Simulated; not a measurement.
# F6Ag2Cs2, PBE: a self-consistent calculation at fixed positions

Program: an electronic-structure code (development build), plane waves with its own PAW datasets. The cell matches entry 1509275 of the Crystallography Open Database, at 0.977 times its volume per atom.

## Input

Lengths are in Å, energies in eV and positions fractional. Keys for the starting density, mixing and convergence are left out.

```yaml
crystal:
  lattice:
    - [-3.219156, 3.219156, 4.226723]
    - [3.219156, -3.219156, 4.226723]
    - [3.219156, 3.219156, -4.226723]
  atoms:
    - { symbol: F, position: [0.73, 0.23, 0.96] }
    - { symbol: F, position: [0.23, 0.27, 0.5] }
    - { symbol: F, position: [0.27, 0.77, 0.04] }
    - { symbol: F, position: [0.77, 0.73, 0.5] }
    - { symbol: Ag, position: [0.5, 0.0, 0.5] }
    - { symbol: Ag, position: [0.0, 0.5, 0.5] }
    - { symbol: Cs, position: [0.25, 0.25, 0.0] }
    - { symbol: Cs, position: [0.75, 0.75, 0.0] }
    - { symbol: F, position: [0.75, 0.25, 0.5] }
    - { symbol: F, position: [0.25, 0.75, 0.5] }
kpoints:
  mp_grid: { grid: [4, 4, 4], shift: [0.5, 0.5, 0.5] }
magnetization:
  spin_polarized: false
scf:
  occupations: { method: fermi_dirac }
  lower_state_search: "off"
hamiltonian:
  pseudopotentials: { kind: paw }
  xc: pbe
basis:
  ecutwfc: 420
```

## Result

- Free energy: -31374.7485 eV per cell, -3137.4749 eV per atom (its zero depends on the PAW datasets)
- Energy extrapolated to zero smearing: -31374.7086 eV per cell
- Valence electrons: 98
- k-points at the start of the run: 11
- Spin: not polarised

Electrons near each atom are the smooth valence density's integral over a sphere (radii in Å: F 0.96, Ag 1.40, Cs 1.40). The spheres may overlap, only waves up to 11 Å⁻¹ are summed, and the values aren't ionic charges.

| Atom | Electrons |
|---|---|
| F 1 | 6.66 |
| F 2 | 6.66 |
| F 3 | 6.66 |
| F 4 | 6.66 |
| Ag 5 | 18.02 |
| Ag 6 | 18.02 |
| Cs 7 | 6.71 |
| Cs 8 | 6.71 |
| F 9 | 6.68 |
| F 10 | 6.68 |

Long-wave Fourier components of the smooth valence density, as its integral over the cell times exp(-iG·r), in electrons:

| h k l | d, Å | Re | Im |
|---|---|---|---|
| 0 0 1 | 4.553 | -33.3 | 0.00 |
| 1 -1 0 | 4.553 | -33.3 | 0.00 |
| 1 1 -1 | 4.227 | 32.7 | 0.00 |
| 1 -1 1 | 3.219 | 22.4 | 0.00 |
| 1 -1 -1 | 3.219 | 22.4 | 0.00 |
| 0 2 -1 | 3.098 | -21.2 | 0.00 |
| 1 1 0 | 3.098 | -21.2 | 0.00 |
| 1 1 -2 | 3.098 | -21.2 | 0.00 |
| 2 0 -1 | 3.098 | -21.2 | 0.00 |
| 0 1 1 | 2.725 | 5.06 | 0.00 |
| 0 1 -2 | 2.725 | -5.06 | 0.00 |
| 1 0 1 | 2.725 | -5.06 | 0.00 |
| 1 0 -2 | 2.725 | 5.06 | 0.00 |
| 1 -2 0 | 2.725 | -5.06 | 0.00 |

This state isn't known to be the ground state.
